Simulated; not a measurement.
# Au2Cl4, PBE: a self-consistent calculation at fixed positions

Program: an electronic-structure code (development build), plane waves with its own PAW datasets. The cell is a known structure type with other elements put in, at an estimated volume, with no exact symmetry. It was generated, and needn't be a real material.

## Input

Lengths are in Å, energies in eV and positions fractional. Keys for the starting density, mixing and convergence are left out.

```yaml
crystal:
  lattice:
    - [3.83568987, -0.00474647, 0.01385323]
    - [-0.00416025, 3.35142594, -0.00639464]
    - [0.03999612, -0.02105902, 11.13688308]
  atoms:
    - { symbol: Au, position: [0.069636, 0.555594, 0.010915] }
    - { symbol: Au, position: [0.519751, 0.043372, 0.493532] }
    - { symbol: Cl, position: [0.222686, 0.894584, 0.159525] }
    - { symbol: Cl, position: [0.299043, 0.568488, 0.616041] }
    - { symbol: Cl, position: [0.672181, 0.509933, 0.360586] }
    - { symbol: Cl, position: [0.700483, 0.050161, 0.848646] }
kpoints:
  mp_grid: { grid: [5, 5, 2], shift: [0.5, 0.5, 0.0] }
magnetization:
  spin_polarized: false
scf:
  occupations: { method: fermi_dirac }
hamiltonian:
  pseudopotentials: { kind: paw }
  xc: pbe
basis:
  ecutwfc: 420
```

## Result

- Free energy: -30615.9807 eV per cell, -5102.6634 eV per atom (its zero depends on the PAW datasets)
- Energy extrapolated to zero smearing: -30615.8887 eV per cell
- Valence electrons: 66
- k-points at the start of the run: 26
- Spin: not polarised

Electrons near each atom are the smooth valence density's integral over a sphere (radii in Å: Au 1.40, Cl 1.28). The spheres may overlap, only waves up to 11 Å⁻¹ are summed, and the values aren't ionic charges.

| Atom | Electrons |
|---|---|
| Au 1 | 17.80 |
| Au 2 | 18.08 |
| Cl 3 | 6.41 |
| Cl 4 | 6.31 |
| Cl 5 | 6.33 |
| Cl 6 | 6.06 |

Long-wave Fourier components of the smooth valence density, as its integral over the cell times exp(-iG·r), in electrons:

| h k l | d, Å | Re | Im |
|---|---|---|---|
| 0 0 1 | 11.137 | -1.70 | -2.83 |
| 0 0 2 | 5.568 | 27.5 | -0.71 |
| 1 0 0 | 3.836 | -5.29 | -4.56 |
| 0 0 3 | 3.712 | -2.56 | -2.43 |
| 1 0 1 | 3.635 | 25.5 | -7.92 |
| 1 0 -1 | 3.619 | 28.9 | -5.21 |
| 0 1 0 | 3.351 | -0.37 | 4.10 |
| 0 1 -1 | 3.213 | -16.9 | 5.41 |
| 0 1 1 | 3.206 | -12.4 | 8.15 |
| 1 0 2 | 3.169 | -15.0 | -9.04 |
| 1 0 -2 | 3.148 | 13.2 | 0.53 |
| 0 1 -2 | 2.876 | -6.20 | -2.27 |
| 0 1 2 | 2.867 | 3.18 | 3.11 |
| 0 0 4 | 2.784 | 10.9 | -2.55 |

This state isn't known to be the ground state.
